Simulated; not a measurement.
# Br6Ti2Cs2, r2SCAN: a self-consistent calculation at fixed positions

Program: an electronic-structure code (development build), plane waves with its own PAW datasets. The cell is strained, with displaced atoms. It was generated, and needn't be a real material.

## Input

Lengths are in Å, energies in eV and positions fractional. Keys for the starting density, mixing and convergence are left out.

```yaml
crystal:
  lattice:
    - [3.669966, 6.501895, -0.026597]
    - [-3.69435, 6.515973, -0.066805]
    - [0.033386, -0.044776, 6.197619]
  atoms:
    - { symbol: Br, position: [0.160842, 0.165109, 0.283327] }
    - { symbol: Br, position: [0.834075, 0.305662, 0.737813] }
    - { symbol: Br, position: [0.683498, 0.179438, 0.25486] }
    - { symbol: Br, position: [0.861384, 0.848455, 0.763751] }
    - { symbol: Br, position: [0.162566, 0.69204, 0.259874] }
    - { symbol: Br, position: [0.32005, 0.836303, 0.750301] }
    - { symbol: Ti, position: [0.013666, 0.975249, 0.985185] }
    - { symbol: Ti, position: [0.020252, 0.995441, 0.496866] }
    - { symbol: Cs, position: [0.34848, 0.320934, 0.747806] }
    - { symbol: Cs, position: [0.649736, 0.687173, 0.262439] }
kpoints:
  mp_grid: { grid: [3, 3, 3], shift: [0.5, 0.0, 0.5] }
magnetization:
  spin_polarized: false
scf:
  occupations: { method: fermi_dirac }
  lower_state_search: "off"
hamiltonian:
  pseudopotentials: { kind: paw }
  xc: r2scan
basis:
  ecutwfc: 500
```

## Result

- Free energy: -33151.9493 eV per cell, -3315.1949 eV per atom (its zero depends on the PAW datasets)
- Energy extrapolated to zero smearing: -33151.7290 eV per cell
- Valence electrons: 84
- k-points at the start of the run: 14
- Spin: not polarised

Electrons near each atom are the smooth valence density's integral over a sphere (radii in Å: Br 1.40, Ti 1.40, Cs 1.40). The spheres may overlap, only waves up to 11 Å⁻¹ are summed, and the values aren't ionic charges.

| Atom | Electrons |
|---|---|
| Br 1 | 6.22 |
| Br 2 | 6.24 |
| Br 3 | 6.19 |
| Br 4 | 6.33 |
| Br 5 | 6.28 |
| Br 6 | 6.28 |
| Ti 7 | 11.16 |
| Ti 8 | 11.19 |
| Cs 9 | 6.69 |
| Cs 10 | 6.68 |

Long-wave Fourier components of the smooth valence density, as the integral over the cell of the density times exp(-iG·r), in electrons:

| h k l | d, Å | Re | Im |
|---|---|---|---|
| 1 1 0 | 6.508 | 24.4 | -0.01 |
| 0 1 0 | 6.420 | 23.1 | 1.43 |
| 1 0 0 | 6.399 | 20.9 | -2.61 |
| 0 0 1 | 6.197 | -2.33 | 0.87 |
| 1 1 -1 | 4.521 | 2.97 | 1.56 |
| 0 1 -1 | 4.496 | -2.12 | 1.00 |
| 1 0 1 | 4.457 | 1.18 | 2.23 |
| 1 1 1 | 4.456 | -2.75 | 4.58 |
| 1 0 -1 | 4.447 | -1.71 | -0.09 |
| 0 1 1 | 4.422 | 1.95 | 3.51 |
| 1 2 0 | 3.744 | 17.8 | 1.13 |
| 2 1 0 | 3.732 | 17.8 | 0.02 |
| 1 -1 0 | 3.682 | 16.9 | -3.67 |
| 2 2 0 | 3.254 | 3.92 | 1.01 |

This state isn't known to be the ground state.
